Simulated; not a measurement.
# Os2C, LDA with spin-orbit coupling: a self-consistent calculation at fixed positions

Program: an electronic-structure code (development build), plane waves with its own PAW datasets. The cell is a known structure type with other elements put in, at an estimated volume. It was generated, and needn't be a real material.

## Input

Lengths are in Å, energies in eV and positions fractional. Keys for the starting density, mixing and convergence are left out.

```yaml
crystal:
  lattice:
    - [0.0, 2.503207, 2.503207]
    - [2.503207, 0.0, 2.503207]
    - [2.503207, 2.503207, 0.0]
  atoms:
    - { symbol: Os, position: [0.25, 0.25, 0.25] }
    - { symbol: Os, position: [0.75, 0.75, 0.75] }
    - { symbol: C, position: [0.0, 0.0, 0.0] }
kpoints:
  mp_grid: { grid: [6, 6, 6], shift: [0.0, 0.0, 0.0] }
magnetization:
  noncollinear: true
  spin_orbit: true
scf:
  occupations: { method: fermi_dirac }
hamiltonian:
  pseudopotentials: { kind: paw_fr }
  xc: lda
basis:
  ecutwfc: 420
```

## Result

- Free energy: -22531.6512 eV per cell, -7510.5504 eV per atom (its zero depends on the PAW datasets)
- Energy extrapolated to zero smearing: -22531.6092 eV per cell
- Valence electrons: 36
- k-points at the start of the run: 16
- Spin: spinor wavefunctions, with every site's spin moment under 0.01 μB

Electrons near each atom are the smooth valence density's integral over a sphere (radii in Å: Os 1.40, C 1.06). The spheres may overlap, only waves up to 11 Å⁻¹ are summed, and the values aren't ionic charges.

| Atom | Electrons |
|---|---|
| Os 1 | 15.87 |
| Os 2 | 15.87 |
| C 3 | 4.21 |

Long-wave Fourier components of the smooth valence density, as its integral over the cell times exp(-iG·r), in electrons:

| h k l | d, Å | Re | Im |
|---|---|---|---|
| 0 0 1 | 2.890 | 2.19 | 0.00 |
| 0 1 0 | 2.890 | 2.19 | 0.00 |
| 1 0 0 | 2.890 | 2.19 | 0.00 |
| 1 1 1 | 2.890 | 2.19 | 0.00 |
| 0 1 1 | 2.503 | -12.9 | 0.00 |
| 1 0 1 | 2.503 | -12.9 | 0.00 |
| 1 1 0 | 2.503 | -12.9 | 0.00 |
| 1 1 2 | 1.770 | 8.77 | 0.00 |
| 1 -1 0 | 1.770 | 8.77 | 0.00 |
| 0 1 -1 | 1.770 | 8.77 | 0.00 |
| 1 0 -1 | 1.770 | 8.77 | 0.00 |
| 1 2 1 | 1.770 | 8.77 | 0.00 |
| 2 1 1 | 1.770 | 8.77 | 0.00 |
| 0 2 1 | 1.510 | 0.40 | 0.00 |

This state isn't known to be the ground state.
